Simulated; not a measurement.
# Te3H, r2SCAN: a self-consistent calculation at fixed positions

Program: an electronic-structure code (development build), plane waves with its own PAW datasets. The cell is a known structure type with other elements put in, then strained and with its atoms displaced. It was generated, and needn't be a real material.

## Input

Lengths are in Å, energies in eV and positions fractional. Keys for the starting density, mixing and convergence are left out.

```yaml
crystal:
  lattice:
    - [4.9264, 0.0006, -0.001374]
    - [-2.46268, 4.142209, 0.032739]
    - [-0.002176, 0.058609, 7.256923]
  atoms:
    - { symbol: Te, position: [0.576674, 0.298255, 0.113494] }
    - { symbol: Te, position: [0.310425, 0.662773, 0.612064] }
    - { symbol: H, position: [0.36069, 0.624416, 0.02077] }
    - { symbol: Te, position: [0.015755, 0.98481, 0.389759] }
kpoints:
  mp_grid: { grid: [4, 4, 3], shift: [0.0, 0.5, 0.5] }
magnetization:
  spin_polarized: false
scf:
  occupations: { method: fermi_dirac, width: 0.0137 }
  lower_state_search: "off"
hamiltonian:
  pseudopotentials: { kind: paw }
  xc: r2scan
basis:
  ecutwfc: 500
```

## Result

- Free energy: -20997.5706 eV per cell, -5249.3926 eV per atom (its zero depends on the PAW datasets)
- Energy extrapolated to zero smearing: -20997.5690 eV per cell
- Valence electrons: 49
- k-points at the start of the run: 24
- Spin: not polarised

Electrons near each atom are the smooth valence density's integral over a sphere (radii in Å: Te 1.40, H 0.66). The spheres may overlap, only waves up to 11 Å⁻¹ are summed, and the values aren't ionic charges.

| Atom | Electrons |
|---|---|
| Te 1 | 13.84 |
| Te 2 | 13.88 |
| H 3 | 0.45 |
| Te 4 | 13.79 |

Long-wave Fourier components of the smooth valence density, as its integral over the cell times exp(-iG·r), in electrons:

| h k l | d, Å | Re | Im |
|---|---|---|---|
| 0 0 1 | 7.256 | -10.1 | -9.32 |
| 1 0 0 | 4.235 | -3.66 | -7.28 |
| 1 -1 0 | 4.234 | 2.25 | -3.64 |
| 0 1 0 | 4.142 | 1.41 | 0.49 |
| 1 -1 -1 | 3.671 | 9.21 | -2.66 |
| 1 0 1 | 3.670 | -3.86 | 8.67 |
| 1 0 -1 | 3.645 | -21.9 | 14.8 |
| 1 -1 1 | 3.643 | -18.5 | -22.1 |
| 0 0 2 | 3.628 | 5.96 | -10.9 |
| 0 1 1 | 3.622 | -18.8 | -23.3 |
| 0 1 -1 | 3.573 | 5.08 | -6.79 |
| 1 -1 -2 | 2.767 | 0.31 | -14.8 |
| 1 0 2 | 2.766 | -3.71 | 17.9 |
| 0 1 2 | 2.751 | -1.39 | 16.0 |

This state isn't known to be the ground state.
